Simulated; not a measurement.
# Ag4Sc2S3, r2SCAN: a self-consistent calculation at fixed positions

Program: an electronic-structure code (development build), plane waves with its own PAW datasets. The cell is a crystal's, with a point defect. It was generated, and needn't be a real material.

## Input

Lengths are in Å, energies in eV and positions fractional. Keys for the starting density, mixing and convergence are left out.

```yaml
crystal:
  lattice:
    - [4.023326, -0.007397, 0.045167]
    - [-0.014658, 7.959078, 0.048524]
    - [-1.859293, 0.041673, 6.17164]
  atoms:
    - { symbol: Ag, position: [0.59297, 0.150231, 0.383149] }
    - { symbol: Ag, position: [0.299473, 0.639602, 0.071854] }
    - { symbol: Ag, position: [0.319305, 0.827137, 0.58917] }
    - { symbol: Ag, position: [0.583366, 0.319529, 0.920258] }
    - { symbol: Sc, position: [0.053322, 0.020823, 0.053491] }
    - { symbol: Sc, position: [0.980599, 0.512288, 0.456199] }
    - { symbol: S, position: [0.250729, 0.359029, 0.251902] }
    - { symbol: S, position: [0.827987, 0.850739, 0.257791] }
    - { symbol: S, position: [0.835061, 0.577092, 0.748298] }
kpoints:
  mp_grid: { grid: [5, 3, 3], shift: [0.5, 0.5, 0.5] }
magnetization:
  spin_polarized: true
scf:
  occupations: { method: fermi_dirac }
hamiltonian:
  pseudopotentials: { kind: paw }
  xc: r2scan
total_charge: -1
basis:
  ecutwfc: 500
```

## Result

- Free energy: -37405.2611 eV per cell, -4156.1401 eV per atom (its zero depends on the PAW datasets)
- Energy extrapolated to zero smearing: -37405.1808 eV per cell
- Valence electrons: 117
- k-points at the start of the run: 23
- Spin: collinear, with every site's spin moment under 0.01 μB

Electrons near each atom are the smooth valence density's integral over a sphere (radii in Å: Ag 1.40, Sc 1.40, S 1.32). The spheres may overlap, only waves up to 11 Å⁻¹ are summed, and the values aren't ionic charges.

| Atom | Electrons |
|---|---|
| Ag 1 | 18.26 |
| Ag 2 | 18.13 |
| Ag 3 | 18.02 |
| Ag 4 | 18.02 |
| Sc 5 | 9.61 |
| Sc 6 | 9.89 |
| S 7 | 5.71 |
| S 8 | 5.51 |
| S 9 | 5.54 |

Long-wave Fourier components of the smooth valence density, as its integral over the cell times exp(-iG·r), in electrons:

| h k l | d, Å | Re | Im |
|---|---|---|---|
| 0 1 0 | 7.959 | -5.15 | 0.99 |
| 0 0 1 | 6.192 | 2.68 | -12.0 |
| 0 1 1 | 4.916 | -18.4 | -11.3 |
| 0 1 -1 | 4.858 | -6.46 | -0.60 |
| 0 2 0 | 3.979 | -10.1 | -4.09 |
| 1 0 0 | 3.865 | -17.4 | -10.6 |
| 1 0 -1 | 3.785 | -0.18 | -0.55 |
| 1 -1 0 | 3.477 | -30.1 | -11.4 |
| 1 1 0 | 3.477 | 24.4 | 15.9 |
| 1 -1 -1 | 3.428 | 12.5 | 5.03 |
| 1 1 -1 | 3.408 | 8.45 | 2.44 |
| 0 2 1 | 3.366 | -18.2 | -8.77 |
| 0 2 -1 | 3.329 | 17.0 | 1.50 |
| 0 0 2 | 3.096 | 24.0 | 1.44 |

This state isn't known to be the ground state.
